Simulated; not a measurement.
# Os24Gd12, a composed functional: a self-consistent calculation at fixed positions

Program: an electronic-structure code (development build), plane waves with its own PAW datasets. The cell is a slab in vacuum. It was generated, and needn't be a real material.

## Input

Lengths are in Å, energies in eV and positions fractional. Keys for the starting density, mixing and convergence are left out.

```yaml
crystal:
  lattice:
    - [5.40194, 0.0, 0.0]
    - [2.641984, -4.698128, 0.0]
    - [0.0, 0.0, 36.820688]
  atoms:
    - { symbol: Os, position: [0.986776, 0.050452, 0.081329] }
    - { symbol: Os, position: [0.012759, 0.216201, 0.313376] }
    - { symbol: Os, position: [0.986137, 0.344815, 0.552511] }
    - { symbol: Os, position: [0.991289, 0.124855, 0.201973] }
    - { symbol: Os, position: [0.987019, 0.263717, 0.434257] }
    - { symbol: Os, position: [0.975878, 0.426189, 0.669734] }
    - { symbol: Os, position: [0.830634, 0.414994, 0.136609] }
    - { symbol: Os, position: [0.821628, 0.546364, 0.378031] }
    - { symbol: Os, position: [0.866041, 0.686746, 0.60985] }
    - { symbol: Os, position: [0.159923, 0.182373, 0.02114] }
    - { symbol: Os, position: [0.16705, 0.353699, 0.25542] }
    - { symbol: Os, position: [0.146786, 0.451075, 0.489841] }
    - { symbol: Os, position: [0.333744, 0.914499, 0.140719] }
    - { symbol: Os, position: [0.334414, 0.042767, 0.372747] }
    - { symbol: Os, position: [0.293387, 0.226357, 0.608051] }
    - { symbol: Os, position: [0.164354, 0.693399, 0.022553] }
    - { symbol: Os, position: [0.153265, 0.805997, 0.260061] }
    - { symbol: Os, position: [0.154834, 0.969118, 0.494155] }
    - { symbol: Os, position: [0.8129, 0.950147, 0.142858] }
    - { symbol: Os, position: [0.778948, 0.08598, 0.374875] }
    - { symbol: Os, position: [0.803502, 0.203179, 0.607084] }
    - { symbol: Os, position: [0.678379, 0.200134, 0.020342] }
    - { symbol: Os, position: [0.669201, 0.310806, 0.255592] }
    - { symbol: Os, position: [0.665819, 0.482362, 0.490021] }
    - { symbol: Gd, position: [0.320823, 0.403846, 0.095078] }
    - { symbol: Gd, position: [0.313541, 0.511361, 0.330001] }
    - { symbol: Gd, position: [0.339597, 0.669799, 0.568614] }
    - { symbol: Gd, position: [0.634885, 0.826984, 0.2119] }
    - { symbol: Gd, position: [0.633206, 0.95472, 0.448909] }
    - { symbol: Gd, position: [0.640785, 0.100228, 0.682352] }
    - { symbol: Gd, position: [0.32546, 0.445223, 0.184441] }
    - { symbol: Gd, position: [0.33917, 0.560133, 0.421552] }
    - { symbol: Gd, position: [0.298504, 0.744675, 0.654423] }
    - { symbol: Gd, position: [0.687809, 0.694399, 0.067387] }
    - { symbol: Gd, position: [0.645886, 0.85261, 0.300279] }
    - { symbol: Gd, position: [0.631922, 0.024178, 0.534402] }
kpoints:
  mp_grid: { grid: [4, 4, 1], shift: [0.0, 0.5, 0.0] }
magnetization:
  spin_polarized: false
scf:
  occupations: { method: cold, width: 0.0729 }
  lower_state_search: "off"
hamiltonian:
  pseudopotentials: { kind: paw }
  xc: { exchange: { b88: 0.89, slater: 0.11 }, correlation: vwn5 }
basis:
  ecutwfc: 420
```

## Result

- Free energy: -388003.0640 eV per cell, -10777.8629 eV per atom (its zero depends on the PAW datasets)
- Energy extrapolated to zero smearing: -388003.1126 eV per cell
- Valence electrons: 600
- k-points at the start of the run: 8
- Spin: not polarised

Electrons near each atom are the smooth valence density's integral over a sphere (radii in Å: Os 1.40, Gd 1.40). The spheres may overlap, only waves up to 11 Å⁻¹ are summed, and the values aren't ionic charges.

| Atom | Electrons |
|---|---|
| Os 1 | 14.98 |
| Os 2 | 14.98 |
| Os 3 | 15.09 |
| Os 4 | 15.01 |
| Os 5 | 15.12 |
| Os 6 | 14.78 |
| Os 7 | 14.99 |
| Os 8 | 15.01 |
| Os 9 | 15.12 |
| Os 10 | 14.76 |
| Os 11 | 15.17 |
| Os 12 | 15.10 |
| Os 13 | 14.94 |
| Os 14 | 14.98 |
| Os 15 | 15.13 |
| Os 16 | 14.74 |
| Os 17 | 15.10 |
| Os 18 | 14.99 |
| Os 19 | 15.01 |
| Os 20 | 14.96 |
| Os 21 | 15.02 |
| Os 22 | 14.72 |
| Os 23 | 15.07 |
| Os 24 | 15.07 |
| Gd 25 | 16.02 |
| Gd 26 | 16.09 |
| Gd 27 | 16.07 |
| Gd 28 | 16.07 |
| Gd 29 | 16.09 |
| Gd 30 | 15.94 |
| Gd 31 | 16.07 |
| Gd 32 | 16.08 |
| Gd 33 | 16.00 |
| Gd 34 | 16.00 |
| Gd 35 | 16.05 |
| Gd 36 | 16.03 |

Long-wave Fourier components of the smooth valence density, as its integral over the cell times exp(-iG·r), in electrons:

| h k l | d, Å | Re | Im |
|---|---|---|---|
| 0 0 1 | 36.821 | -124 | -178 |
| 0 0 2 | 18.410 | 45.7 | -122 |
| 0 0 3 | 12.274 | 29.1 | -5.20 |
| 0 0 4 | 9.205 | -22.9 | -21.6 |
| 0 0 5 | 7.364 | 8.78 | -58.0 |
| 0 0 6 | 6.137 | 23.2 | -7.21 |
| 0 0 7 | 5.260 | -1.61 | -7.36 |
| 1 0 0 | 4.708 | 25.4 | -0.43 |
| 0 1 0 | 4.698 | 1.61 | -42.6 |
| 1 0 1 | 4.670 | -1.04 | -7.57 |
| 1 0 -1 | 4.670 | 6.04 | -0.37 |
| 0 1 1 | 4.660 | 6.43 | 4.69 |
| 0 1 -1 | 4.660 | 22.6 | 18.0 |
| 1 1 0 | 4.658 | 1.77 | -3.69 |

This state isn't known to be the ground state.
